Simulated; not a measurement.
# PbVO3, a composed functional: a self-consistent calculation at fixed positions

Program: an electronic-structure code (development build), plane waves with its own PAW datasets. The cell matches entry 4004041 of the Crystallography Open Database, at 1.037 times its volume per atom.

## Input

Lengths are in Å, energies in eV and positions fractional. Keys for the starting density, mixing and convergence are left out.

```yaml
crystal:
  lattice:
    - [3.84911639, 0.0, 0.0]
    - [0.0, 3.84911639, 0.0]
    - [0.0, 0.0, 4.70591719]
  atoms:
    - { symbol: Pb, position: [0.0, 0.0, 0.0] }
    - { symbol: V, position: [0.5, 0.5, 0.5677] }
    - { symbol: O, position: [0.5, 0.5, 0.2087] }
    - { symbol: O, position: [0.5, 0.0, 0.6919] }
    - { symbol: O, position: [0.0, 0.5, 0.6919] }
kpoints:
  mp_grid: { grid: [5, 5, 4], shift: [0.0, 0.0, 0.0] }
magnetization:
  spin_polarized: false
scf:
  occupations: { method: fermi_dirac }
  lower_state_search: "off"
hamiltonian:
  pseudopotentials: { kind: paw }
  xc: { exchange: r2scan, correlation: pbesol }
basis:
  ecutwfc: 500
```

## Result

- Free energy: -16568.3996 eV per cell, -3313.6799 eV per atom (its zero depends on the PAW datasets)
- Energy extrapolated to zero smearing: -16568.3555 eV per cell
- Valence electrons: 45
- k-points at the start of the run: 18
- Spin: not polarised

Electrons near each atom are the smooth valence density's integral over a sphere (radii in Å: Pb 1.40, V 1.40, O 0.95). The spheres may overlap, only waves up to 11 Å⁻¹ are summed, and the values aren't ionic charges.

| Atom | Electrons |
|---|---|
| Pb 1 | 11.86 |
| V 2 | 13.16 |
| O 3 | 5.71 |
| O 4 | 5.73 |
| O 5 | 5.73 |

Long-wave Fourier components of the smooth valence density, as its integral over the cell times exp(-iG·r), in electrons:

| h k l | d, Å | Re | Im |
|---|---|---|---|
| 0 0 1 | 4.706 | -1.61 | 9.12 |
| 0 1 0 | 3.849 | -5.28 | 0.00 |
| 1 0 0 | 3.849 | -5.28 | 0.00 |
| 0 1 1 | 2.979 | 13.7 | 0.95 |
| 0 1 -1 | 2.979 | 13.7 | -0.95 |
| 1 0 1 | 2.979 | 13.7 | 0.95 |
| 1 0 -1 | 2.979 | 13.7 | -0.95 |
| 1 1 0 | 2.722 | 10.0 | 0.00 |
| 1 -1 0 | 2.722 | 10.0 | 0.00 |
| 1 1 1 | 2.356 | 3.05 | -7.83 |
| 1 1 -1 | 2.356 | 3.05 | 7.83 |
| 1 -1 1 | 2.356 | 3.05 | -7.83 |
| 1 -1 -1 | 2.356 | 3.05 | 7.83 |
| 0 0 2 | 2.353 | 1.32 | -12.0 |

This state isn't known to be the ground state.
